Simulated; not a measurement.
# Ag2Ir6Rb4, PBE: a self-consistent calculation at fixed positions

Program: an electronic-structure code (development build), plane waves with its own PAW datasets. The cell is a known structure type with other elements put in, then strained and with its atoms displaced. It was generated, and needn't be a real material.

## Input

Lengths are in Å, energies in eV and positions fractional. Keys for the starting density, mixing and convergence are left out.

```yaml
crystal:
  lattice:
    - [5.244146, -0.102827, -0.031042]
    - [-0.122482, 6.342113, -0.049897]
    - [-0.049608, -0.066944, 8.935604]
  atoms:
    - { symbol: Ag, position: [0.235958, 0.519811, 0.579393] }
    - { symbol: Ag, position: [0.724178, 0.527991, 0.434364] }
    - { symbol: Ir, position: [0.236038, 0.205205, 0.766574] }
    - { symbol: Ir, position: [0.241356, 0.790492, 0.78674] }
    - { symbol: Ir, position: [0.752737, 0.797609, 0.219807] }
    - { symbol: Ir, position: [0.748838, 0.20174, 0.198972] }
    - { symbol: Ir, position: [0.005115, 0.987288, 0.996664] }
    - { symbol: Ir, position: [0.514883, 0.997345, 0.998639] }
    - { symbol: Rb, position: [0.227079, 0.970985, 0.37012] }
    - { symbol: Rb, position: [0.749305, 0.011034, 0.633981] }
    - { symbol: Rb, position: [0.254052, 0.507748, 0.130391] }
    - { symbol: Rb, position: [0.737028, 0.498269, 0.856146] }
kpoints:
  mp_grid: { grid: [4, 3, 2], shift: [0.5, 0.5, 0.5] }
magnetization:
  spin_polarized: false
scf:
  occupations: { method: fermi_dirac }
  lower_state_search: "off"
hamiltonian:
  pseudopotentials: { kind: paw }
  xc: pbe
basis:
  ecutwfc: 420
```

## Result

- Free energy: -99852.7712 eV per cell, -8321.0643 eV per atom (its zero depends on the PAW datasets)
- Energy extrapolated to zero smearing: -99852.4401 eV per cell
- Valence electrons: 176
- k-points at the start of the run: 12
- Spin: not polarised

Electrons near each atom are the smooth valence density's integral over a sphere (radii in Å: Ag 1.40, Ir 1.40, Rb 1.40). The spheres may overlap, only waves up to 11 Å⁻¹ are summed, and the values aren't ionic charges.

| Atom | Electrons |
|---|---|
| Ag 1 | 18.15 |
| Ag 2 | 18.04 |
| Ir 3 | 15.80 |
| Ir 4 | 15.91 |
| Ir 5 | 15.90 |
| Ir 6 | 15.88 |
| Ir 7 | 15.91 |
| Ir 8 | 15.93 |
| Rb 9 | 7.54 |
| Rb 10 | 7.55 |
| Rb 11 | 7.53 |
| Rb 12 | 7.53 |

Long-wave Fourier components of the smooth valence density, as its integral over the cell times exp(-iG·r), in electrons:

| h k l | d, Å | Re | Im |
|---|---|---|---|
| 0 0 1 | 8.934 | 12.5 | 3.06 |
| 0 1 0 | 6.338 | 12.6 | 7.81 |
| 1 0 0 | 5.241 | 1.21 | 0.83 |
| 0 1 -1 | 5.208 | 40.4 | -1.58 |
| 0 1 1 | 5.131 | 45.0 | -5.19 |
| 1 0 -1 | 4.544 | -46.7 | -0.35 |
| 1 0 1 | 4.497 | 47.5 | 4.92 |
| 0 0 2 | 4.467 | -5.24 | -5.19 |
| 1 -1 0 | 4.119 | 1.95 | 1.41 |
| 1 1 0 | 3.964 | 3.95 | 2.53 |
| 1 -1 1 | 3.741 | -3.57 | -1.63 |
| 1 -1 -1 | 3.739 | -4.37 | 4.04 |
| 0 1 -2 | 3.679 | 1.44 | 2.29 |
| 1 1 -1 | 3.649 | 0.52 | 2.83 |

This state isn't known to be the ground state.
